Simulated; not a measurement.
# PtCoF6, PBE with spin-orbit coupling: a self-consistent calculation at fixed positions

Program: an electronic-structure code (development build), plane waves with its own PAW datasets. The cell is strained, with displaced atoms. It was generated, and needn't be a real material.

## Input

Lengths are in Å, energies in eV and positions fractional. Keys for the starting density, mixing and convergence are left out.

```yaml
crystal:
  lattice:
    - [4.928633, -0.127856, -0.032468]
    - [-2.575043, 4.353924, 0.090071]
    - [0.043926, -2.781498, 4.704839]
  atoms:
    - { symbol: Pt, position: [0.994765, 0.024319, 0.055298] }
    - { symbol: Co, position: [0.460771, 0.952718, 0.49515], spin: 3, spin_axis: [0.99964, -0.02593, -0.00659] }
    - { symbol: F, position: [0.230086, 0.879978, 0.778552] }
    - { symbol: F, position: [0.854175, 0.05245, 0.734503] }
    - { symbol: F, position: [0.60683, 0.513193, 0.809843] }
    - { symbol: F, position: [0.753952, 0.125604, 0.268658] }
    - { symbol: F, position: [0.131252, 0.930323, 0.25944] }
    - { symbol: F, position: [0.373105, 0.462847, 0.266714] }
kpoints:
  mp_grid: { grid: [5, 5, 4], shift: [0.5, 0.5, 0.0] }
magnetization:
  noncollinear: true
  spin_orbit: true
scf:
  occupations: { method: gaussian, width: 0.0572 }
hamiltonian:
  pseudopotentials: { kind: paw_fr }
  xc: pbe
basis:
  ecutwfc: 420
```

## Result

- Free energy: -22526.5305 eV per cell, -2815.8163 eV per atom (its zero depends on the PAW datasets)
- Energy extrapolated to zero smearing: -22526.5305 eV per cell
- Valence electrons: 77
- k-points at the start of the run: 100
- Spin: spinor wavefunctions
- Total spin moment of the cell: about (2.0, -1.9, 1.1) μB

Electrons near each atom are the smooth valence density's integral over a sphere (radii in Å: Pt 1.40, Co 1.39, F 0.96). The spheres may overlap, only waves up to 11 Å⁻¹ are summed, and the values aren't ionic charges. The spin moments are the program's own, under a smooth weight round each atom that overlaps its neighbours', so an atom can show some of a neighbour's spin and they needn't add up to the total.

| Atom | Electrons | Spin moment (x, y, z), μB |
|---|---|---|
| Pt 1 | 18.79 | 0.03, -0.05, 0.03 |
| Co 2 | 16.42 | 1.69, -1.62, 0.97 |
| F 3 | 6.72 | 0.11, -0.10, 0.06 |
| F 4 | 6.73 | 0.08, -0.08, 0.05 |
| F 5 | 6.69 | 0.03, -0.04, 0.02 |
| F 6 | 6.87 | 0.10, -0.10, 0.06 |
| F 7 | 7.03 | 0.08, -0.08, 0.05 |
| F 8 | 6.84 | 0.08, -0.08, 0.04 |

Long-wave Fourier components of the smooth valence density, as the integral over the cell of the density times exp(-iG·r), in electrons:

| h k l | d, Å | Re | Im |
|---|---|---|---|
| 0 0 1 | 4.752 | -0.21 | -5.49 |
| 1 -1 0 | 4.207 | 5.37 | 2.48 |
| 0 1 -1 | 4.066 | 2.89 | -0.13 |
| 1 0 0 | 4.016 | -0.81 | -3.07 |
| 0 1 0 | 3.727 | 32.9 | 1.64 |
| 1 -1 1 | 3.679 | 30.3 | -5.01 |
| 1 0 -1 | 3.594 | 27.5 | 7.24 |
| 1 -1 -1 | 2.799 | 17.7 | 1.03 |
| 1 0 1 | 2.720 | 14.7 | 0.09 |
| 0 1 -2 | 2.696 | 12.8 | 11.0 |
| 1 -2 1 | 2.527 | 5.76 | -1.56 |
| 2 -1 0 | 2.462 | 4.20 | 2.80 |
| 1 1 -1 | 2.417 | 9.63 | 4.17 |
| 0 1 1 | 2.411 | -9.19 | -5.96 |

This state isn't known to be the ground state.
